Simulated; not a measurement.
# Pb3Pd6Y3, r2SCAN: a self-consistent calculation at fixed positions

Program: an electronic-structure code (development build), plane waves with its own PAW datasets. The cell is a slab in vacuum. It was generated, and needn't be a real material.

## Input

Lengths are in Å, energies in eV and positions fractional. Keys for the starting density, mixing and convergence are left out.

```yaml
crystal:
  lattice:
    - [6.769114, 0.0, 0.0]
    - [-0.000645, -4.802391, 0.0]
    - [0.0, 0.0, 18.728967]
  atoms:
    - { symbol: Pb, position: [0.253057, 0.268059, 0.066536] }
    - { symbol: Pb, position: [0.750546, 0.746352, 0.193281] }
    - { symbol: Pb, position: [0.232442, 0.236787, 0.320152] }
    - { symbol: Pd, position: [0.508576, 0.766639, 0.058017] }
    - { symbol: Pd, position: [0.984051, 0.243827, 0.188368] }
    - { symbol: Pd, position: [0.510804, 0.768285, 0.310715] }
    - { symbol: Pd, position: [0.991281, 0.743686, 0.075663] }
    - { symbol: Pd, position: [0.535611, 0.231127, 0.18314] }
    - { symbol: Pd, position: [0.002651, 0.763536, 0.313456] }
    - { symbol: "Y", position: [0.775467, 0.223572, 0.06809] }
    - { symbol: "Y", position: [0.243251, 0.761093, 0.195499] }
    - { symbol: "Y", position: [0.734861, 0.211715, 0.325496] }
kpoints:
  mp_grid: { grid: [3, 4, 1], shift: [0.0, 0.0, 0.0] }
magnetization:
  spin_polarized: false
scf:
  occupations: { method: fermi_dirac }
  lower_state_search: "off"
hamiltonian:
  pseudopotentials: { kind: paw }
  xc: r2scan
basis:
  ecutwfc: 500
```

## Result

- Free energy: -89260.3276 eV per cell, -7438.3606 eV per atom (its zero depends on the PAW datasets)
- Energy extrapolated to zero smearing: -89260.2229 eV per cell
- Valence electrons: 183
- k-points at the start of the run: 7
- Spin: not polarised

Electrons near each atom are the smooth valence density's integral over a sphere (radii in Å: Pb 1.40, Pd 1.40, Y 1.40). The spheres may overlap, only waves up to 11 Å⁻¹ are summed, and the values aren't ionic charges.

| Atom | Electrons |
|---|---|
| Pb 1 | 12.10 |
| Pb 2 | 12.26 |
| Pb 3 | 12.10 |
| Pd 4 | 17.20 |
| Pd 5 | 17.43 |
| Pd 6 | 17.35 |
| Pd 7 | 17.36 |
| Pd 8 | 17.40 |
| Pd 9 | 17.34 |
| Y 10 | 8.98 |
| Y 11 | 8.93 |
| Y 12 | 8.86 |

Long-wave Fourier components of the smooth valence density, as its integral over the cell times exp(-iG·r), in electrons:

| h k l | d, Å | Re | Im |
|---|---|---|---|
| 0 0 1 | 18.729 | 52.8 | -135 |
| 0 0 2 | 9.364 | -41.8 | -39.9 |
| 1 0 0 | 6.769 | 2.49 | 4.55 |
| 1 0 1 | 6.366 | 4.71 | -0.70 |
| 1 0 -1 | 6.366 | -5.39 | 6.13 |
| 0 0 3 | 6.243 | 17.8 | -11.6 |
| 1 0 2 | 5.486 | 3.42 | -7.31 |
| 1 0 -2 | 5.486 | -9.60 | -2.89 |
| 0 1 0 | 4.802 | 9.52 | 12.3 |
| 0 0 4 | 4.682 | -7.81 | -47.0 |
| 0 1 1 | 4.652 | 5.61 | -6.18 |
| 0 1 -1 | 4.652 | -6.16 | 9.76 |
| 1 0 3 | 4.589 | -6.63 | -11.2 |
| 1 0 -3 | 4.589 | -0.91 | -8.42 |

This state isn't known to be the ground state.
